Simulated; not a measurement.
# Ce2O2Br, PBE: a self-consistent calculation at fixed positions

Program: an electronic-structure code (development build), plane waves with its own PAW datasets. The cell is a crystal's, with a point defect. It was generated, and needn't be a real material.

## Input

Lengths are in Å, energies in eV and positions fractional. Keys for the starting density, mixing and convergence are left out.

```yaml
crystal:
  lattice:
    - [4.248613, -0.002425, 0.014062]
    - [-0.002425, 4.084206, 0.018897]
    - [0.026672, 0.035842, 7.877673]
  atoms:
    - { symbol: Ce, position: [0.954749, 0.488166, 0.180364] }
    - { symbol: Ce, position: [0.521574, 0.985353, 0.826893] }
    - { symbol: O, position: [0.001919, 0.924686, 0.979891] }
    - { symbol: O, position: [0.523331, 0.456913, 0.012439] }
    - { symbol: Br, position: [0.4864, 0.925273, 0.369007] }
kpoints:
  mp_grid: { grid: [4, 5, 3], shift: [0.0, 0.0, 0.5] }
magnetization:
  spin_polarized: false
scf:
  occupations: { method: fermi_dirac }
  lower_state_search: "off"
hamiltonian:
  pseudopotentials: { kind: paw }
  xc: pbe
basis:
  ecutwfc: 420
```

## Result

- Free energy: -17076.7065 eV per cell, -3415.3413 eV per atom (its zero depends on the PAW datasets)
- Energy extrapolated to zero smearing: -17076.3980 eV per cell
- Valence electrons: 43
- k-points at the start of the run: 31
- Spin: not polarised

Electrons near each atom are the smooth valence density's integral over a sphere (radii in Å: Ce 1.40, O 0.95, Br 1.40). The spheres may overlap, only waves up to 11 Å⁻¹ are summed, and the values aren't ionic charges.

| Atom | Electrons |
|---|---|
| Ce 1 | 9.30 |
| Ce 2 | 9.26 |
| O 3 | 5.60 |
| O 4 | 5.62 |
| Br 5 | 6.09 |

Long-wave Fourier components of the smooth valence density, as its integral over the cell times exp(-iG·r), in electrons:

| h k l | d, Å | Re | Im |
|---|---|---|---|
| 0 0 1 | 7.877 | 16.5 | -4.45 |
| 1 0 0 | 4.248 | -4.65 | 3.29 |
| 0 1 0 | 4.084 | 3.43 | 3.12 |
| 0 0 2 | 3.939 | 1.97 | 5.05 |
| 1 0 1 | 3.750 | 3.06 | -4.82 |
| 1 0 -1 | 3.729 | 1.72 | 8.90 |
| 0 1 1 | 3.639 | -2.46 | 8.96 |
| 0 1 -1 | 3.612 | -2.45 | -9.26 |
| 1 -1 0 | 2.946 | -3.28 | -2.82 |
| 1 1 0 | 2.942 | -2.58 | -0.28 |
| 1 0 2 | 2.898 | 0.73 | -8.22 |
| 1 0 -2 | 2.879 | -0.83 | 7.09 |
| 0 1 2 | 2.848 | -2.69 | 11.4 |
| 0 1 -2 | 2.822 | 2.15 | -9.90 |

This state isn't known to be the ground state.
